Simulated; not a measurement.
# Pb6Ni4La2, r2SCAN: a self-consistent calculation at fixed positions

Program: an electronic-structure code (development build), plane waves with its own PAW datasets. The cell is a known structure type with other elements put in, then strained and with its atoms displaced. It was generated, and needn't be a real material.

## Input

Lengths are in Å, energies in eV and positions fractional. Keys for the starting density, mixing and convergence are left out.

```yaml
crystal:
  lattice:
    - [5.785734, 4.669706, 0.130095]
    - [5.761363, -4.638058, -0.077701]
    - [-0.026459, -0.136269, -6.037095]
  atoms:
    - { symbol: Pb, position: [0.413411, 0.930754, 0.741427] }
    - { symbol: Pb, position: [0.503328, 0.07368, 0.271066] }
    - { symbol: Pb, position: [0.899516, 0.501816, 0.2638] }
    - { symbol: Pb, position: [0.106037, 0.495317, 0.726719] }
    - { symbol: Ni, position: [0.215371, 0.147034, 0.049588] }
    - { symbol: Ni, position: [0.83552, 0.829606, 0.509456] }
    - { symbol: Ni, position: [0.795966, 0.797542, 0.02066] }
    - { symbol: Ni, position: [0.217994, 0.174195, 0.501874] }
    - { symbol: Pb, position: [0.049194, 0.916239, 0.77034] }
    - { symbol: Pb, position: [0.942506, 0.034148, 0.270137] }
    - { symbol: La, position: [0.61984, 0.335011, 0.741711] }
    - { symbol: La, position: [0.362368, 0.669741, 0.234113] }
kpoints:
  mp_grid: { grid: [3, 3, 3], shift: [0.5, 0.5, 0.0] }
magnetization:
  spin_polarized: false
scf:
  occupations: { method: fermi_dirac }
  lower_state_search: "off"
hamiltonian:
  pseudopotentials: { kind: paw }
  xc: r2scan
basis:
  ecutwfc: 500
```

## Result

- Free energy: -107432.9646 eV per cell, -8952.7471 eV per atom (its zero depends on the PAW datasets)
- Energy extrapolated to zero smearing: -107432.7856 eV per cell
- Valence electrons: 178
- k-points at the start of the run: 14
- Spin: not polarised

Electrons near each atom are the smooth valence density's integral over a sphere (radii in Å: Pb 1.40, Ni 1.38, La 1.40). The spheres may overlap, only waves up to 11 Å⁻¹ are summed, and the values aren't ionic charges.

| Atom | Electrons |
|---|---|
| Pb 1 | 12.20 |
| Pb 2 | 12.20 |
| Pb 3 | 12.04 |
| Pb 4 | 12.03 |
| Ni 5 | 17.48 |
| Ni 6 | 17.67 |
| Ni 7 | 17.35 |
| Ni 8 | 17.57 |
| Pb 9 | 12.26 |
| Pb 10 | 12.20 |
| La 11 | 8.05 |
| La 12 | 8.09 |

Long-wave Fourier components of the smooth valence density, as its integral over the cell times exp(-iG·r), in electrons:

| h k l | d, Å | Re | Im |
|---|---|---|---|
| 1 0 0 | 7.261 | 28.6 | -8.95 |
| 0 1 0 | 7.225 | 42.9 | 5.69 |
| 0 0 1 | 6.032 | -5.42 | -6.13 |
| 1 1 0 | 5.773 | -43.4 | 1.21 |
| 1 0 -1 | 4.735 | -15.9 | 1.63 |
| 0 1 1 | 4.699 | -7.80 | 1.42 |
| 1 -1 0 | 4.650 | 37.2 | -18.9 |
| 0 1 -1 | 4.565 | 6.40 | 9.55 |
| 1 0 1 | 4.550 | 8.26 | 0.98 |
| 1 1 -1 | 4.189 | 6.75 | -14.2 |
| 1 1 1 | 4.153 | -4.46 | 0.18 |
| 1 -1 -1 | 3.765 | -4.53 | 4.71 |
| 2 0 0 | 3.631 | -15.1 | 17.3 |
| 0 2 0 | 3.613 | 3.29 | -1.26 |

This state isn't known to be the ground state.
